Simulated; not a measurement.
# Zr2Mn4, r2SCAN: a self-consistent calculation at fixed positions

Program: an electronic-structure code (development build), plane waves with its own PAW datasets. The cell is disordered. It was generated, and needn't be a real material.

## Input

Lengths are in Å, energies in eV and positions fractional. Keys for the starting density, mixing and convergence are left out.

```yaml
crystal:
  lattice:
    - [3.967723, 0.339065, 0.178211]
    - [-0.517085, 5.098262, -0.108912]
    - [-0.042813, 0.64923, 4.071516]
  atoms:
    - { symbol: Zr, position: [0.387934, 0.726347, 0.238169] }
    - { symbol: Zr, position: [0.174076, 0.426663, 0.799065] }
    - { symbol: Mn, position: [0.688048, 0.337566, 0.474544] }
    - { symbol: Mn, position: [0.186657, 0.162068, 0.341524] }
    - { symbol: Mn, position: [0.013747, 0.88612, 0.795382] }
    - { symbol: Mn, position: [0.652729, 0.158339, 0.006698] }
kpoints:
  mp_grid: { grid: [5, 4, 5], shift: [0.5, 0.0, 0.5] }
magnetization:
  spin_polarized: false
scf:
  occupations: { method: fermi_dirac, width: 0.0527 }
  lower_state_search: "off"
hamiltonian:
  pseudopotentials: { kind: paw }
  xc: r2scan
basis:
  ecutwfc: 500
```

## Result

- Free energy: -23998.4861 eV per cell, -3999.7477 eV per atom (its zero depends on the PAW datasets)
- Energy extrapolated to zero smearing: -23998.4492 eV per cell
- Valence electrons: 84
- k-points at the start of the run: 51
- Spin: not polarised

Electrons near each atom are the smooth valence density's integral over a sphere (radii in Å: Zr 1.40, Mn 1.40). The spheres may overlap, only waves up to 11 Å⁻¹ are summed, and the values aren't ionic charges.

| Atom | Electrons |
|---|---|
| Zr 1 | 10.56 |
| Zr 2 | 10.94 |
| Mn 3 | 15.51 |
| Mn 4 | 15.60 |
| Mn 5 | 15.02 |
| Mn 6 | 15.54 |

Long-wave Fourier components of the smooth valence density, as its integral over the cell times exp(-iG·r), in electrons:

| h k l | d, Å | Re | Im |
|---|---|---|---|
| 0 1 0 | 5.076 | 7.44 | -19.7 |
| 0 0 1 | 4.079 | -0.02 | -1.30 |
| 1 0 0 | 3.981 | 2.83 | -3.23 |
| 0 1 1 | 3.418 | 1.84 | 5.93 |
| 1 -1 0 | 3.169 | -2.46 | -6.84 |
| 1 1 0 | 3.097 | 16.6 | 5.39 |
| 0 1 -1 | 2.986 | 16.1 | 7.08 |
| 1 0 1 | 2.923 | -4.84 | 16.3 |
| 1 0 -1 | 2.780 | 3.14 | -11.5 |
| 1 1 1 | 2.627 | -19.4 | 19.6 |
| 1 -1 -1 | 2.560 | -10.8 | 5.60 |
| 0 2 0 | 2.538 | -12.6 | 3.23 |
| 1 -1 1 | 2.448 | -3.82 | 9.45 |
| 1 1 -1 | 2.333 | 14.5 | 12.1 |

This state isn't known to be the ground state.
